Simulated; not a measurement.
# O2Pb2H6, PBE: a self-consistent calculation at fixed positions

Program: an electronic-structure code (development build), plane waves with its own PAW datasets. The cell is a slab in vacuum. It was generated, and needn't be a real material.

## Input

Lengths are in Å, energies in eV and positions fractional. Keys for the starting density, mixing and convergence are left out.

```yaml
crystal:
  lattice:
    - [5.461128, 0.0, 0.0]
    - [0.065537, -3.902364, 0.0]
    - [0.0, 0.0, 21.34312318]
  atoms:
    - { symbol: O, position: [0.827971, 0.516911, 0.46219301] }
    - { symbol: O, position: [0.321836, 0.504574, 0.59546041] }
    - { symbol: Pb, position: [0.370564, 0.018882, 0.46491574] }
    - { symbol: Pb, position: [0.912215, 0.96049, 0.59468218] }
    - { symbol: H, position: [0.12472, 0.510485, 0.40339444] }
    - { symbol: H, position: [0.597752, 0.552806, 0.53000062] }
    - { symbol: H, position: [0.599851, 0.470727, 0.39825474] }
    - { symbol: H, position: [0.127319, 0.501992, 0.52185718] }
    - { symbol: H, position: [0.869806, 0.008936, 0.47440161] }
    - { symbol: H, position: [0.334764, 0.967687, 0.60174526] }
kpoints:
  mp_grid: { grid: [4, 5, 1], shift: [0.5, 0.0, 0.0] }
magnetization:
  spin_polarized: false
scf:
  occupations: { method: methfessel_paxton, width: 0.0387 }
  lower_state_search: "off"
hamiltonian:
  pseudopotentials: { kind: paw }
  xc: pbe
efield:
  axis: 3
  dipole_correction: true
  amplitude: -0.183
basis:
  ecutwfc: 420
```

## Result

- Free energy: -25028.0586 eV per cell, -2502.8059 eV per atom (its zero depends on the PAW datasets)
- Energy extrapolated to zero smearing: -25028.0581 eV per cell
- Valence electrons: 46
- k-points at the start of the run: 10
- Spin: not polarised

Electrons near each atom are the smooth valence density's integral over a sphere (radii in Å: O 0.95, Pb 1.40, H 0.66). The spheres may overlap, only waves up to 11 Å⁻¹ are summed, and the values aren't ionic charges.

| Atom | Electrons |
|---|---|
| O 1 | 5.25 |
| O 2 | 5.27 |
| Pb 3 | 11.76 |
| Pb 4 | 11.78 |
| H 5 | 0.46 |
| H 6 | 0.45 |
| H 7 | 0.44 |
| H 8 | 0.45 |
| H 9 | 0.45 |
| H 10 | 0.47 |

Long-wave Fourier components of the smooth valence density, as its integral over the cell times exp(-iG·r), in electrons:

| h k l | d, Å | Re | Im |
|---|---|---|---|
| 0 0 1 | 21.343 | -40.9 | 6.28 |
| 0 0 2 | 10.672 | 27.7 | -8.81 |
| 0 0 3 | 7.114 | -11.6 | 5.84 |
| 1 0 0 | 5.460 | 1.94 | -2.82 |
| 0 0 4 | 5.336 | -1.91 | 1.68 |
| 1 0 1 | 5.290 | -1.48 | 7.15 |
| 1 0 -1 | 5.290 | -0.49 | -1.84 |
| 1 0 2 | 4.861 | -0.52 | -9.59 |
| 1 0 -2 | 4.861 | -2.30 | 5.20 |
| 1 0 3 | 4.332 | 2.93 | 9.45 |
| 1 0 -3 | 4.332 | 5.24 | -6.33 |
| 0 0 5 | 4.269 | 9.20 | -10.8 |
| 0 1 0 | 3.902 | 6.58 | 2.12 |
| 0 1 1 | 3.839 | -7.53 | 0.57 |

This state isn't known to be the ground state.
